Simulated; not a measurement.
# Sn4Te4La2, PBE: a self-consistent calculation at fixed positions

Program: an electronic-structure code (development build), plane waves with its own PAW datasets. The cell is a known structure type with other elements put in, then strained and with its atoms displaced. It was generated, and needn't be a real material.

## Input

Lengths are in Å, energies in eV and positions fractional. Keys for the starting density, mixing and convergence are left out.

```yaml
crystal:
  lattice:
    - [5.008484, -0.091016, -0.071267]
    - [-0.091016, 4.972459, 0.011379]
    - [-0.167773, 0.026787, 11.003088]
  atoms:
    - { symbol: Sn, position: [0.997969, 0.516269, 0.881376] }
    - { symbol: Sn, position: [0.481344, 0.991506, 0.126017] }
    - { symbol: Te, position: [0.003241, 0.49059, 0.637775] }
    - { symbol: Te, position: [0.501037, 0.984424, 0.381831] }
    - { symbol: La, position: [0.993585, 0.515179, 0.23364] }
    - { symbol: La, position: [0.510326, 0.996119, 0.765052] }
    - { symbol: Sn, position: [0.013076, 0.027048, 0.495834] }
    - { symbol: Sn, position: [0.509872, 0.49474, 0.48842] }
    - { symbol: Te, position: [0.024692, 0.999373, 0.998685] }
    - { symbol: Te, position: [0.500163, 0.484544, 0.00155] }
kpoints:
  mp_grid: { grid: [4, 4, 2], shift: [0.0, 0.5, 0.5] }
magnetization:
  spin_polarized: false
scf:
  occupations: { method: fermi_dirac }
  lower_state_search: "off"
hamiltonian:
  pseudopotentials: { kind: paw }
  xc: pbe
basis:
  ecutwfc: 420
```

## Result

- Free energy: -64514.6610 eV per cell, -6451.4661 eV per atom (its zero depends on the PAW datasets)
- Energy extrapolated to zero smearing: -64514.5166 eV per cell
- Valence electrons: 142
- k-points at the start of the run: 16
- Spin: not polarised

Electrons near each atom are the smooth valence density's integral over a sphere (radii in Å: Sn 1.40, Te 1.40, La 1.40). The spheres may overlap, only waves up to 11 Å⁻¹ are summed, and the values aren't ionic charges.

| Atom | Electrons |
|---|---|
| Sn 1 | 12.47 |
| Sn 2 | 12.44 |
| Te 3 | 14.21 |
| Te 4 | 14.28 |
| La 5 | 8.17 |
| La 6 | 8.15 |
| Sn 7 | 12.37 |
| Sn 8 | 12.37 |
| Te 9 | 14.32 |
| Te 10 | 14.29 |

Long-wave Fourier components of the smooth valence density, as its integral over the cell times exp(-iG·r), in electrons:

| h k l | d, Å | Re | Im |
|---|---|---|---|
| 0 0 1 | 10.999 | 3.93 | -0.48 |
| 0 0 2 | 5.500 | 34.4 | 2.20 |
| 1 0 0 | 5.004 | -0.02 | -2.78 |
| 0 1 0 | 4.970 | -0.08 | -0.35 |
| 1 0 -1 | 4.606 | 2.22 | -22.3 |
| 0 1 1 | 4.536 | 0.19 | -16.6 |
| 0 1 -1 | 4.522 | -2.65 | 20.4 |
| 1 0 1 | 4.505 | 0.48 | 17.7 |
| 1 0 -2 | 3.757 | -0.30 | 3.10 |
| 0 1 2 | 3.695 | -0.19 | 1.06 |
| 0 1 -2 | 3.680 | 3.72 | -7.68 |
| 0 0 3 | 3.667 | 3.37 | -4.99 |
| 1 0 2 | 3.648 | -3.41 | -7.69 |
| 1 -1 0 | 3.592 | -10.3 | -2.78 |

This state isn't known to be the ground state.
